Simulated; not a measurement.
# Sr6Sn2N6, r2SCAN: a self-consistent calculation at fixed positions

Program: an electronic-structure code (development build), plane waves with its own PAW datasets. The cell is a known structure type with other elements put in, at an estimated volume. It was generated, and needn't be a real material.

## Input

Lengths are in Å, energies in eV and positions fractional. Keys for the starting density, mixing and convergence are left out.

```yaml
crystal:
  lattice:
    - [7.705702, 0.0, 0.0]
    - [-3.852851, 6.673337, 0.0]
    - [0.0, 0.0, 5.496815]
  atoms:
    - { symbol: Sr, position: [0.35678, 0.28378, 0.25] }
    - { symbol: Sr, position: [0.073, 0.35678, 0.75] }
    - { symbol: Sr, position: [0.71622, 0.073, 0.25] }
    - { symbol: Sr, position: [0.64322, 0.71622, 0.75] }
    - { symbol: Sr, position: [0.927, 0.64322, 0.25] }
    - { symbol: Sr, position: [0.28378, 0.927, 0.75] }
    - { symbol: Sn, position: [0.3333, 0.6667, 0.25] }
    - { symbol: Sn, position: [0.6666, 0.3333, 0.75] }
    - { symbol: "N", position: [0.0922, 0.3988, 0.25] }
    - { symbol: "N", position: [0.6934, 0.0922, 0.75] }
    - { symbol: "N", position: [0.6012, 0.6934, 0.25] }
    - { symbol: "N", position: [0.9078, 0.6012, 0.75] }
    - { symbol: "N", position: [0.3066, 0.9078, 0.25] }
    - { symbol: "N", position: [0.3988, 0.3066, 0.75] }
kpoints:
  mp_grid: { grid: [3, 3, 4], shift: [0.0, 0.0, 0.0] }
magnetization:
  spin_polarized: false
scf:
  occupations: { method: cold, width: 0.2306 }
  lower_state_search: "off"
hamiltonian:
  pseudopotentials: { kind: paw }
  xc: r2scan
basis:
  ecutwfc: 500
```

## Result

- Free energy: -35724.0042 eV per cell, -2551.7146 eV per atom (its zero depends on the PAW datasets)
- Energy extrapolated to zero smearing: -35723.9902 eV per cell
- Valence electrons: 118
- k-points at the start of the run: 15
- Spin: not polarised

Electrons near each atom are the smooth valence density's integral over a sphere (radii in Å: Sr 1.40, Sn 1.40, N 1.02). The spheres may overlap, only waves up to 11 Å⁻¹ are summed, and the values aren't ionic charges.

| Atom | Electrons |
|---|---|
| Sr 1 | 8.11 |
| Sr 2 | 8.11 |
| Sr 3 | 8.11 |
| Sr 4 | 8.11 |
| Sr 5 | 8.11 |
| Sr 6 | 8.11 |
| Sn 7 | 13.01 |
| Sn 8 | 13.01 |
| N 9 | 4.82 |
| N 10 | 4.82 |
| N 11 | 4.82 |
| N 12 | 4.82 |
| N 13 | 4.82 |
| N 14 | 4.82 |

Long-wave Fourier components of the smooth valence density, as its integral over the cell times exp(-iG·r), in electrons:

| h k l | d, Å | Re | Im |
|---|---|---|---|
| 0 1 0 | 6.673 | -14.3 | 0.00 |
| 1 0 0 | 6.673 | -14.3 | 0.00 |
| 1 -1 0 | 6.673 | -14.3 | 0.00 |
| 0 1 1 | 4.243 | 17.3 | 0.00 |
| 0 1 -1 | 4.243 | -17.3 | 0.00 |
| 1 0 1 | 4.243 | -17.3 | -0.01 |
| 1 0 -1 | 4.243 | 17.3 | 0.01 |
| 1 -1 1 | 4.243 | 17.3 | 0.01 |
| 1 -1 -1 | 4.243 | -17.3 | -0.01 |
| 1 1 0 | 3.853 | -5.17 | 0.01 |
| 1 -2 0 | 3.853 | -5.17 | 0.01 |
| 2 -1 0 | 3.853 | -5.17 | 0.01 |
| 0 2 0 | 3.337 | -15.0 | 0.00 |
| 2 0 0 | 3.337 | -15.0 | -0.01 |

This state isn't known to be the ground state.
